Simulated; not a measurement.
# Cu4S8Tm4, a composed functional: a self-consistent calculation at fixed positions

Program: an electronic-structure code (development build), plane waves with its own PAW datasets. The cell is strained, with displaced atoms. It was generated, and needn't be a real material.

## Input

Lengths are in Å, energies in eV and positions fractional. Keys for the starting density, mixing and convergence are left out.

```yaml
crystal:
  lattice:
    - [12.845673, -0.213532, 0.017648]
    - [-0.063427, 3.914853, 0.06183]
    - [0.008324, 0.098183, 6.035957]
  atoms:
    - { symbol: Cu, position: [0.442047, 0.258022, 0.392942] }
    - { symbol: Cu, position: [0.051582, 0.749266, 0.893631] }
    - { symbol: Cu, position: [0.945073, 0.241638, 0.106488] }
    - { symbol: Cu, position: [0.555913, 0.732378, 0.610479] }
    - { symbol: S, position: [0.461215, 0.251639, 0.764553] }
    - { symbol: S, position: [0.040669, 0.753207, 0.264908] }
    - { symbol: S, position: [0.96487, 0.254374, 0.745975] }
    - { symbol: S, position: [0.542694, 0.740938, 0.244504] }
    - { symbol: S, position: [0.291011, 0.252581, 0.225357] }
    - { symbol: S, position: [0.206658, 0.750218, 0.719971] }
    - { symbol: S, position: [0.790147, 0.25626, 0.266252] }
    - { symbol: S, position: [0.709839, 0.745966, 0.769969] }
    - { symbol: Tm, position: [0.134291, 0.248297, 0.500458] }
    - { symbol: Tm, position: [0.36464, 0.743963, 0.007947] }
    - { symbol: Tm, position: [0.634313, 0.257396, 0.998983] }
    - { symbol: Tm, position: [0.864032, 0.748077, 0.511028] }
kpoints:
  mp_grid: { grid: [2, 5, 3], shift: [0.5, 0.0, 0.5] }
magnetization:
  spin_polarized: false
scf:
  occupations: { method: fermi_dirac }
  lower_state_search: standard
hamiltonian:
  pseudopotentials: { kind: paw }
  xc: { exchange: r2scan, correlation: pbe }
basis:
  ecutwfc: 500
```

## Result

- Free energy: -85471.6237 eV per cell, -5341.9765 eV per atom (its zero depends on the PAW datasets)
- Energy extrapolated to zero smearing: -85471.0103 eV per cell
- Valence electrons: 216
- k-points at the start of the run: 15
- Spin: not polarised

Electrons near each atom are the smooth valence density's integral over a sphere (radii in Å: Cu 1.40, S 1.32, Tm 1.40). The spheres may overlap, only waves up to 11 Å⁻¹ are summed, and the values aren't ionic charges.

| Atom | Electrons |
|---|---|
| Cu 1 | 18.75 |
| Cu 2 | 18.78 |
| Cu 3 | 18.79 |
| Cu 4 | 18.79 |
| S 5 | 5.57 |
| S 6 | 5.57 |
| S 7 | 5.62 |
| S 8 | 5.57 |
| S 9 | 5.65 |
| S 10 | 5.60 |
| S 11 | 5.58 |
| S 12 | 5.63 |
| Tm 13 | 20.99 |
| Tm 14 | 20.96 |
| Tm 15 | 20.97 |
| Tm 16 | 20.92 |

Long-wave Fourier components of the smooth valence density, as the integral over the cell of the density times exp(-iG·r), in electrons:

| h k l | d, Å | Re | Im |
|---|---|---|---|
| 1 0 0 | 12.841 | 0.36 | 0.19 |
| 2 0 0 | 6.420 | 44.2 | 0.17 |
| 0 0 1 | 6.034 | 0.33 | 0.81 |
| 1 0 1 | 5.468 | -5.98 | 2.04 |
| 1 0 -1 | 5.453 | -1.38 | -0.77 |
| 2 0 1 | 4.404 | 27.9 | 1.50 |
| 2 0 -1 | 4.389 | -25.5 | -0.28 |
| 3 0 0 | 4.280 | 2.00 | -0.28 |
| 0 1 0 | 3.912 | -3.95 | -0.05 |
| 1 -1 0 | 3.777 | 5.18 | -0.88 |
| 1 1 0 | 3.708 | 3.42 | -0.51 |
| 3 0 1 | 3.497 | 79.5 | -0.15 |
| 3 0 -1 | 3.485 | 83.0 | 3.16 |
| 2 -1 0 | 3.390 | 13.9 | 0.95 |

This state isn't known to be the ground state. Spin polarisation was switched off, and a magnetic state may lie much lower.
